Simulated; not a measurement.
# Sn4Cu, PBE: a self-consistent calculation at fixed positions

Program: an electronic-structure code (development build), plane waves with its own PAW datasets. The system is an isolated atom, molecule or cluster in a periodic box.

## Input

Lengths are in Å, energies in eV and positions fractional. Keys for the starting density, mixing and convergence are left out.

```yaml
crystal:
  lattice:
    - [15.457447, 0.0, 0.0]
    - [0.0, 15.457447, 0.0]
    - [0.0, 0.0, 15.457447]
  atoms:
    - { symbol: Sn, position: [0.5, 0.362359349, 0.409420662] }
    - { symbol: Sn, position: [0.362359349, 0.5, 0.590579338] }
    - { symbol: Sn, position: [0.5, 0.637640651, 0.409420662] }
    - { symbol: Cu, position: [0.5, 0.5, 0.5] }
    - { symbol: Sn, position: [0.637640651, 0.5, 0.590579338] }
kpoints:
  mp_grid: { grid: [1, 1, 1], shift: [0.0, 0.0, 0.0] }
magnetization:
  spin_polarized: false
scf:
  occupations: { method: cold, width: 0.0922 }
  lower_state_search: "off"
hamiltonian:
  pseudopotentials: { kind: paw }
  xc: pbe
basis:
  ecutwfc: 420
```

## Result

- Free energy: -30714.9284 eV per cell, -6142.9857 eV per atom (its zero depends on the PAW datasets)
- Energy extrapolated to zero smearing: -30714.9143 eV per cell
- Valence electrons: 75
- k-points at the start of the run: 1
- Spin: not polarised

Electrons near each atom are the smooth valence density's integral over a sphere (radii in Å: Sn 1.40, Cu 1.40). The spheres may overlap, only waves up to 11 Å⁻¹ are summed, and the values aren't ionic charges.

| Atom | Electrons |
|---|---|
| Sn 1 | 12.02 |
| Sn 2 | 12.02 |
| Sn 3 | 12.02 |
| Cu 4 | 18.62 |
| Sn 5 | 12.02 |

Long-wave Fourier components of the smooth valence density, as its integral over the cell times exp(-iG·r), in electrons:

| h k l | d, Å | Re | Im |
|---|---|---|---|
| 0 0 1 | 15.457 | -64.7 | 0.00 |
| 0 1 0 | 15.457 | -63.7 | 0.00 |
| 1 0 0 | 15.457 | -63.7 | 0.00 |
| 0 1 1 | 10.930 | 55.5 | -5.01 |
| 0 1 -1 | 10.930 | 55.5 | 5.01 |
| 1 0 1 | 10.930 | 55.5 | 5.01 |
| 1 0 -1 | 10.930 | 55.5 | -5.01 |
| 1 1 0 | 10.930 | 53.1 | 0.00 |
| 1 -1 0 | 10.930 | 53.1 | 0.00 |
| 1 1 1 | 8.924 | -46.7 | 0.00 |
| 1 1 -1 | 8.924 | -46.7 | 0.00 |
| 1 -1 1 | 8.924 | -46.7 | 0.00 |
| 1 -1 -1 | 8.924 | -46.7 | 0.00 |
| 0 0 2 | 7.729 | 39.4 | 0.00 |

This state isn't known to be the ground state.
